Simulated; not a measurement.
# BaNd2NiO5, PBE: a self-consistent calculation at fixed positions

Program: an electronic-structure code (development build), plane waves with its own PAW datasets. The cell matches entry 2002116 of the Crystallography Open Database, at 0.970 times its volume per atom.

## Input

Lengths are in Å, energies in eV and positions fractional. Keys for the starting density, mixing and convergence are left out.

```yaml
crystal:
  lattice:
    - [0.0, 5.872698, 0.0]
    - [3.790721, 0.0, 0.0]
    - [1.895361, 2.936349, -5.766272]
  atoms:
    - { symbol: Ba, position: [0.0, 0.0, 0.0] }
    - { symbol: Nd, position: [0.7023, 0.2023, 0.5954] }
    - { symbol: Nd, position: [0.2977, 0.7977, 0.4046] }
    - { symbol: Ni, position: [0.5, 0.5, 0.0] }
    - { symbol: O, position: [0.112, 0.356, 0.288] }
    - { symbol: O, position: [0.6, 0.356, 0.288] }
    - { symbol: O, position: [0.888, 0.644, 0.712] }
    - { symbol: O, position: [0.4, 0.644, 0.712] }
    - { symbol: O, position: [0.5, 0.0, 0.0] }
kpoints:
  mp_grid: { grid: [4, 5, 3], shift: [0.0, 0.5, 0.0] }
magnetization:
  spin_polarized: false
scf:
  occupations: { method: fermi_dirac }
  lower_state_search: "off"
hamiltonian:
  pseudopotentials: { kind: paw }
  xc: pbe
basis:
  ecutwfc: 420
```

## Result

- Free energy: -29296.0317 eV per cell, -3255.1146 eV per atom (its zero depends on the PAW datasets)
- Energy extrapolated to zero smearing: -29295.4819 eV per cell
- Valence electrons: 86
- k-points at the start of the run: 31
- Spin: not polarised

Electrons near each atom are the smooth valence density's integral over a sphere (radii in Å: Ba 1.40, Nd 1.40, Ni 1.38, O 0.95). The spheres may overlap, only waves up to 11 Å⁻¹ are summed, and the values aren't ionic charges.

| Atom | Electrons |
|---|---|
| Ba 1 | 7.37 |
| Nd 2 | 11.67 |
| Nd 3 | 11.67 |
| Ni 4 | 18.04 |
| O 5 | 5.64 |
| O 6 | 5.64 |
| O 7 | 5.64 |
| O 8 | 5.64 |
| O 9 | 5.75 |

Long-wave Fourier components of the smooth valence density, as its integral over the cell times exp(-iG·r), in electrons:

| h k l | d, Å | Re | Im |
|---|---|---|---|
| 0 0 1 | 5.766 | 5.75 | 0.00 |
| 1 0 0 | 5.233 | -21.7 | 0.00 |
| 1 0 1 | 5.233 | -21.7 | 0.00 |
| 0 1 0 | 3.601 | -12.7 | 0.00 |
| 0 1 1 | 3.601 | -12.7 | 0.00 |
| 1 0 2 | 3.216 | -2.94 | 0.00 |
| 1 0 -1 | 3.216 | -2.94 | 0.00 |
| 1 1 1 | 3.185 | -0.47 | 0.00 |
| 1 -1 0 | 3.185 | -0.47 | 0.00 |
| 2 0 1 | 2.936 | 16.0 | 0.00 |
| 0 0 2 | 2.883 | 9.79 | 0.00 |
| 1 1 0 | 2.788 | 21.5 | 0.00 |
| 1 1 2 | 2.788 | 21.5 | 0.00 |
| 1 -1 1 | 2.788 | 21.5 | 0.00 |

This state isn't known to be the ground state.
